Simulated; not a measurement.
# Si2Lu2Hg2, r2SCAN: a self-consistent calculation at fixed positions

Program: an electronic-structure code (development build), plane waves with its own PAW datasets. The cell is a known structure type with other elements put in, at an estimated volume. It was generated, and needn't be a real material.

## Input

Lengths are in Å, energies in eV and positions fractional. Keys for the starting density, mixing and convergence are left out.

```yaml
crystal:
  lattice:
    - [4.449862, 0.0, 0.0]
    - [-2.224931, 3.853698, 0.0]
    - [0.0, 0.0, 7.231395]
  atoms:
    - { symbol: Si, position: [0.3333, 0.6667, 0.2886] }
    - { symbol: Si, position: [0.6666, 0.3333, 0.7886] }
    - { symbol: Lu, position: [0.0, 0.0, 0.9941] }
    - { symbol: Lu, position: [0.0, 0.0, 0.4941] }
    - { symbol: Hg, position: [0.3333, 0.6667, 0.7] }
    - { symbol: Hg, position: [0.6666, 0.3333, 0.2] }
kpoints:
  mp_grid: { grid: [5, 5, 3], shift: [0.0, 0.0, 0.5] }
magnetization:
  spin_polarized: false
scf:
  occupations: { method: gaussian, width: 0.0905 }
  lower_state_search: "off"
hamiltonian:
  pseudopotentials: { kind: paw }
  xc: r2scan
basis:
  ecutwfc: 500
```

## Result

- Free energy: -58422.6100 eV per cell, -9737.1017 eV per atom (its zero depends on the PAW datasets)
- Energy extrapolated to zero smearing: -58422.5942 eV per cell
- Valence electrons: 98
- k-points at the start of the run: 24
- Spin: not polarised

Electrons near each atom are the smooth valence density's integral over a sphere (radii in Å: Si 1.40, Lu 1.40, Hg 1.40). The spheres may overlap, only waves up to 11 Å⁻¹ are summed, and the values aren't ionic charges.

| Atom | Electrons |
|---|---|
| Si 1 | 3.32 |
| Si 2 | 3.32 |
| Lu 3 | 22.85 |
| Lu 4 | 22.85 |
| Hg 5 | 18.85 |
| Hg 6 | 18.85 |

Long-wave Fourier components of the smooth valence density, as its integral over the cell times exp(-iG·r), in electrons:

| h k l | d, Å | Re | Im |
|---|---|---|---|
| 0 1 0 | 3.854 | 22.2 | 0.00 |
| 1 0 0 | 3.854 | 22.2 | -0.01 |
| 1 -1 0 | 3.854 | 22.2 | -0.01 |
| 0 0 2 | 3.616 | 11.6 | -12.5 |
| 0 1 1 | 3.401 | -20.2 | -7.98 |
| 0 1 -1 | 3.401 | 20.2 | -7.98 |
| 1 0 1 | 3.401 | 20.2 | 7.99 |
| 1 0 -1 | 3.401 | -20.2 | 7.98 |
| 1 -1 1 | 3.401 | -20.2 | -7.99 |
| 1 -1 -1 | 3.401 | 20.2 | -7.98 |
| 0 1 2 | 2.637 | 40.9 | 8.53 |
| 0 1 -2 | 2.637 | 40.9 | -8.53 |
| 1 0 2 | 2.637 | 40.9 | 8.54 |
| 1 0 -2 | 2.637 | 41.0 | -8.53 |

This state isn't known to be the ground state.
